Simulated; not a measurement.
# Co4N8C4Ir, a composed functional: a self-consistent calculation at fixed positions

Program: an electronic-structure code (development build), plane waves with its own PAW datasets. The cell is a crystal's, with a point defect. It was generated, and needn't be a real material.

## Input

Lengths are in Å, energies in eV and positions fractional. Keys for the starting density, mixing and convergence are left out.

```yaml
crystal:
  lattice:
    - [4.954848, 2.915751, 0.01842]
    - [-1.689923, 2.9821, 0.043871]
    - [1.595867, 3.073481, 9.755136]
  atoms:
    - { symbol: Co, position: [0.254018, 0.24734, 0.486718] }
    - { symbol: Co, position: [0.749694, 0.766707, 0.487867] }
    - { symbol: Co, position: [0.008505, 0.002359, 0.000146] }
    - { symbol: Co, position: [0.516157, 0.5328, 0.000513] }
    - { symbol: "N", position: [0.13439, 0.795635, 0.388591] }
    - { symbol: "N", position: [0.644139, 0.289391, 0.383536] }
    - { symbol: "N", position: [0.21229, 0.619171, 0.874986] }
    - { symbol: "N", position: [0.722131, 0.079041, 0.881258] }
    - { symbol: "N", position: [0.26431, 0.95504, 0.131427] }
    - { symbol: "N", position: [0.767585, 0.395735, 0.111076] }
    - { symbol: "N", position: [0.395203, 0.666679, 0.602361] }
    - { symbol: "N", position: [0.856705, 0.15431, 0.619288] }
    - { symbol: C, position: [0.220064, 0.86356, 0.265231] }
    - { symbol: C, position: [0.709119, 0.390061, 0.246939] }
    - { symbol: C, position: [0.309945, 0.58345, 0.746012] }
    - { symbol: C, position: [0.794618, 0.116043, 0.743524] }
    - { symbol: Ir, position: [0.006448, 0.295148, 0.322772] }
kpoints:
  mp_grid: { grid: [3, 5, 2], shift: [0.0, 0.5, 0.5] }
magnetization:
  spin_polarized: false
scf:
  occupations: { method: fermi_dirac, width: 0.1202 }
  lower_state_search: "off"
hamiltonian:
  pseudopotentials: { kind: paw }
  xc: { exchange: { pbe: 0.77, rpw86: 0.23 }, correlation: pbesol }
basis:
  ecutwfc: 420
```

## Result

- Free energy: -36598.5090 eV per cell, -2152.8535 eV per atom (its zero depends on the PAW datasets)
- Energy extrapolated to zero smearing: -36598.1678 eV per cell
- Valence electrons: 141
- k-points at the start of the run: 15
- Spin: not polarised

Electrons near each atom are the smooth valence density's integral over a sphere (radii in Å: Co 1.39, N 1.02, C 1.06, Ir 1.40). The spheres may overlap, only waves up to 11 Å⁻¹ are summed, and the values aren't ionic charges.

| Atom | Electrons |
|---|---|
| Co 1 | 16.43 |
| Co 2 | 16.75 |
| Co 3 | 16.19 |
| Co 4 | 16.19 |
| N 5 | 5.63 |
| N 6 | 5.24 |
| N 7 | 5.03 |
| N 8 | 5.02 |
| N 9 | 5.07 |
| N 10 | 5.03 |
| N 11 | 4.95 |
| N 12 | 5.28 |
| C 13 | 5.44 |
| C 14 | 4.77 |
| C 15 | 4.41 |
| C 16 | 4.90 |
| Ir 17 | 16.89 |

Long-wave Fourier components of the smooth valence density, as its integral over the cell times exp(-iG·r), in electrons:

| h k l | d, Å | Re | Im |
|---|---|---|---|
| 0 0 1 | 9.721 | -8.21 | -17.1 |
| 1 0 1 | 5.521 | -6.67 | -11.5 |
| 1 0 0 | 5.503 | 13.2 | 1.25 |
| 0 0 2 | 4.861 | 42.1 | 15.5 |
| 1 0 2 | 4.313 | -6.35 | 12.9 |
| 1 0 -1 | 4.288 | -3.00 | 12.9 |
| 0 1 1 | 3.389 | -9.88 | 8.72 |
| 0 1 0 | 3.360 | -0.17 | -8.64 |
| 0 0 3 | 3.240 | 10.1 | -4.09 |
| 1 0 3 | 3.230 | 11.3 | 3.22 |
| 1 0 -2 | 3.212 | -8.39 | -7.76 |
| 0 1 2 | 3.062 | 9.03 | 6.75 |
| 0 1 -1 | 2.997 | 9.34 | 3.45 |
| 1 1 1 | 2.964 | 25.6 | 2.21 |

This state isn't known to be the ground state.
